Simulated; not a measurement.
# O4Sm2CrH, r2SCAN: a self-consistent calculation at fixed positions

Program: an electronic-structure code (development build), plane waves with its own PAW datasets. The cell is a stack of two films. It was generated, and needn't be a real material.

## Input

Lengths are in Å, energies in eV and positions fractional. Keys for the starting density, mixing and convergence are left out.

```yaml
crystal:
  lattice:
    - [3.308113, -0.090438, -0.048472]
    - [1.575733, 2.796293, -0.03035]
    - [-0.166886, -0.024304, 10.825861]
  atoms:
    - { symbol: O, position: [0.87729, 0.651583, 0.074581] }
    - { symbol: O, position: [0.230754, 0.981591, 0.381396] }
    - { symbol: Sm, position: [0.568891, 0.311632, 0.230948] }
    - { symbol: Sm, position: [0.893702, 0.651445, 0.539958] }
    - { symbol: Cr, position: [0.604013, 0.346863, 0.931932] }
    - { symbol: O, position: [0.2712, 0.009476, 0.861316] }
    - { symbol: O, position: [0.271735, 0.011571, 0.669583] }
    - { symbol: H, position: [0.265796, 0.015499, 0.746279] }
kpoints:
  mp_grid: { grid: [6, 6, 2], shift: [0.0, 0.5, 0.5] }
magnetization:
  spin_polarized: false
scf:
  occupations: { method: gaussian, width: 0.0169 }
  lower_state_search: standard
hamiltonian:
  pseudopotentials: { kind: paw }
  xc: r2scan
basis:
  ecutwfc: 500
```

## Result

- Free energy: -22182.3844 eV per cell, -2772.7980 eV per atom (its zero depends on the PAW datasets)
- Energy extrapolated to zero smearing: -22182.3826 eV per cell
- Valence electrons: 71
- k-points at the start of the run: 36
- Spin: not polarised

Electrons near each atom are the smooth valence density's integral over a sphere (radii in Å: O 0.95, Sm 1.40, Cr 1.40, H 0.66). The spheres may overlap, only waves up to 11 Å⁻¹ are summed, and the values aren't ionic charges.

| Atom | Electrons |
|---|---|
| O 1 | 5.60 |
| O 2 | 5.66 |
| Sm 3 | 13.82 |
| Sm 4 | 13.87 |
| Cr 5 | 13.20 |
| O 6 | 5.75 |
| O 7 | 6.07 |
| H 8 | 1.65 |

Long-wave Fourier components of the smooth valence density, as its integral over the cell times exp(-iG·r), in electrons:

| h k l | d, Å | Re | Im |
|---|---|---|---|
| 0 0 1 | 10.822 | 1.31 | -1.67 |
| 0 0 2 | 5.411 | 5.72 | 1.66 |
| 0 0 3 | 3.607 | -3.38 | 19.1 |
| 1 0 0 | 2.926 | -5.85 | 3.69 |
| 1 0 -1 | 2.841 | -17.3 | 2.33 |
| 0 1 0 | 2.838 | -1.97 | -4.87 |
| 1 0 1 | 2.808 | -5.36 | 8.90 |
| 1 1 0 | 2.789 | 1.55 | -1.91 |
| 0 1 -1 | 2.749 | -1.54 | -16.5 |
| 0 1 1 | 2.742 | -8.64 | -5.55 |
| 1 1 -1 | 2.720 | 2.52 | 8.39 |
| 0 0 4 | 2.705 | -0.86 | 4.70 |
| 1 1 1 | 2.683 | 19.4 | -0.42 |
| 1 0 -2 | 2.600 | 3.70 | 17.1 |

This state isn't known to be the ground state.
